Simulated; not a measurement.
# F4S4Hg6, PBEsol: a self-consistent calculation at fixed positions

Program: an electronic-structure code (development build), plane waves with its own PAW datasets. The cell is strained, with displaced atoms. It was generated, and needn't be a real material.

## Input

Lengths are in Å, energies in eV and positions fractional. Keys for the starting density, mixing and convergence are left out.

```yaml
crystal:
  lattice:
    - [-3.991979, 4.147906, 4.062963]
    - [4.217211, -4.094317, 4.234607]
    - [3.975962, 4.0783, -4.009374]
  atoms:
    - { symbol: F, position: [0.059507, 0.056938, 0.079056] }
    - { symbol: F, position: [0.507792, 0.95787, 0.413109] }
    - { symbol: F, position: [0.395463, 0.515612, 0.005648] }
    - { symbol: F, position: [0.014239, 0.426403, 0.493295] }
    - { symbol: S, position: [0.576222, 0.60139, 0.570124] }
    - { symbol: S, position: [0.506225, 0.011714, 0.947774] }
    - { symbol: S, position: [0.927313, 0.513138, 0.967108] }
    - { symbol: S, position: [0.02161, 0.945056, 0.540423] }
    - { symbol: Hg, position: [0.263028, 0.583095, 0.350279] }
    - { symbol: Hg, position: [0.719876, 0.940093, 0.128272] }
    - { symbol: Hg, position: [0.23524, 0.229294, 0.54736] }
    - { symbol: Hg, position: [0.202003, 0.792787, 0.917128] }
    - { symbol: Hg, position: [0.557355, 0.312109, 0.22592] }
    - { symbol: Hg, position: [0.900826, 0.123297, 0.77803] }
kpoints:
  mp_grid: { grid: [3, 3, 3], shift: [0.0, 0.5, 0.5] }
magnetization:
  spin_polarized: false
scf:
  occupations: { method: fermi_dirac, width: 0.0148 }
  lower_state_search: "off"
hamiltonian:
  pseudopotentials: { kind: paw }
  xc: pbesol
basis:
  ecutwfc: 420
```

## Result

- Free energy: -88743.4364 eV per cell, -6338.8169 eV per atom (its zero depends on the PAW datasets)
- Energy extrapolated to zero smearing: -88743.4364 eV per cell
- Valence electrons: 172
- k-points at the start of the run: 14
- Spin: not polarised

Electrons near each atom are the smooth valence density's integral over a sphere (radii in Å: F 0.96, S 1.32, Hg 1.40). The spheres may overlap, only waves up to 11 Å⁻¹ are summed, and the values aren't ionic charges.

| Atom | Electrons |
|---|---|
| F 1 | 6.63 |
| F 2 | 6.60 |
| F 3 | 6.59 |
| F 4 | 6.61 |
| S 5 | 5.37 |
| S 6 | 6.45 |
| S 7 | 5.14 |
| S 8 | 5.63 |
| Hg 9 | 18.63 |
| Hg 10 | 18.85 |
| Hg 11 | 18.70 |
| Hg 12 | 18.76 |
| Hg 13 | 18.63 |
| Hg 14 | 18.58 |

Long-wave Fourier components of the smooth valence density, as its integral over the cell times exp(-iG·r), in electrons:

| h k l | d, Å | Re | Im |
|---|---|---|---|
| 0 1 0 | 5.989 | 14.4 | -12.0 |
| 1 0 0 | 5.877 | 0.78 | -20.8 |
| 1 -1 0 | 5.814 | 1.55 | 28.3 |
| 0 1 -1 | 5.800 | 18.4 | 5.29 |
| 0 0 1 | 5.789 | 6.19 | -14.2 |
| 1 0 -1 | 5.670 | -5.43 | -13.8 |
| 1 1 -1 | 4.144 | -3.34 | 3.43 |
| 1 -1 1 | 4.113 | -14.3 | -1.41 |
| 1 -1 -1 | 4.092 | -10.7 | -9.84 |
| 1 1 0 | 3.449 | 20.3 | 21.1 |
| 0 2 -1 | 3.423 | -10.1 | 25.2 |
| 0 1 1 | 3.416 | 19.0 | 30.2 |
| 1 -2 0 | 3.411 | 14.5 | 35.9 |
| 1 0 1 | 3.400 | 3.95 | 44.8 |

This state isn't known to be the ground state.
